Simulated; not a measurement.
# Sb4In4, r2SCAN: a self-consistent calculation at fixed positions

Program: an electronic-structure code (development build), plane waves with its own PAW datasets. The cell is a slab in vacuum. It was generated, and needn't be a real material.

## Input

Lengths are in Å, energies in eV and positions fractional. Keys for the starting density, mixing and convergence are left out.

```yaml
crystal:
  lattice:
    - [4.478162, 0.0, 0.0]
    - [2.169514, -3.922724, 0.0]
    - [0.0, 0.0, 28.9961788]
  atoms:
    - { symbol: Sb, position: [0.455809, 0.454458, 0.32514067] }
    - { symbol: Sb, position: [0.832888, 0.767126, 0.45467986] }
    - { symbol: Sb, position: [0.169788, 0.107992, 0.58121956] }
    - { symbol: Sb, position: [0.517068, 0.414274, 0.70685793] }
    - { symbol: In, position: [0.132105, 0.114301, 0.29314208] }
    - { symbol: In, position: [0.466121, 0.457326, 0.4246275] }
    - { symbol: In, position: [0.83777, 0.761954, 0.5515169] }
    - { symbol: In, position: [0.190292, 0.090667, 0.67532085] }
kpoints:
  mp_grid: { grid: [5, 5, 1], shift: [0.5, 0.5, 0.0] }
magnetization:
  spin_polarized: false
scf:
  occupations: { method: fermi_dirac }
  lower_state_search: "off"
hamiltonian:
  pseudopotentials: { kind: paw }
  xc: r2scan
efield:
  axis: 3
  dipole_correction: true
  amplitude: 0.126
basis:
  ecutwfc: 500
```

## Result

- Free energy: -48443.5007 eV per cell, -6055.4376 eV per atom (its zero depends on the PAW datasets)
- Energy extrapolated to zero smearing: -48443.4189 eV per cell
- Valence electrons: 112
- k-points at the start of the run: 13
- Spin: not polarised

Electrons near each atom are the smooth valence density's integral over a sphere (radii in Å: Sb 1.40, In 1.40). The spheres may overlap, only waves up to 11 Å⁻¹ are summed, and the values aren't ionic charges.

| Atom | Electrons |
|---|---|
| Sb 1 | 13.21 |
| Sb 2 | 13.26 |
| Sb 3 | 13.26 |
| Sb 4 | 13.14 |
| In 5 | 11.48 |
| In 6 | 11.54 |
| In 7 | 11.56 |
| In 8 | 11.57 |

Long-wave Fourier components of the smooth valence density, as its integral over the cell times exp(-iG·r), in electrons:

| h k l | d, Å | Re | Im |
|---|---|---|---|
| 0 0 1 | 28.996 | -71.0 | 1.47 |
| 0 0 2 | 14.498 | -1.99 | -1.30 |
| 0 0 3 | 9.665 | 26.5 | 0.34 |
| 0 0 4 | 7.249 | 3.01 | -0.04 |
| 0 0 5 | 5.799 | -22.8 | -0.48 |
| 0 0 6 | 4.833 | -4.66 | 3.06 |
| 0 0 7 | 4.142 | 46.3 | -6.81 |
| 0 1 0 | 3.923 | -3.56 | -8.87 |
| 1 0 0 | 3.919 | -5.11 | -11.3 |
| 0 1 1 | 3.887 | 4.10 | 4.36 |
| 0 1 -1 | 3.887 | -2.90 | -12.7 |
| 1 0 1 | 3.884 | -0.62 | 2.83 |
| 1 0 -1 | 3.884 | -3.09 | -2.31 |
| 1 1 0 | 3.859 | 7.35 | -2.52 |

This state isn't known to be the ground state.
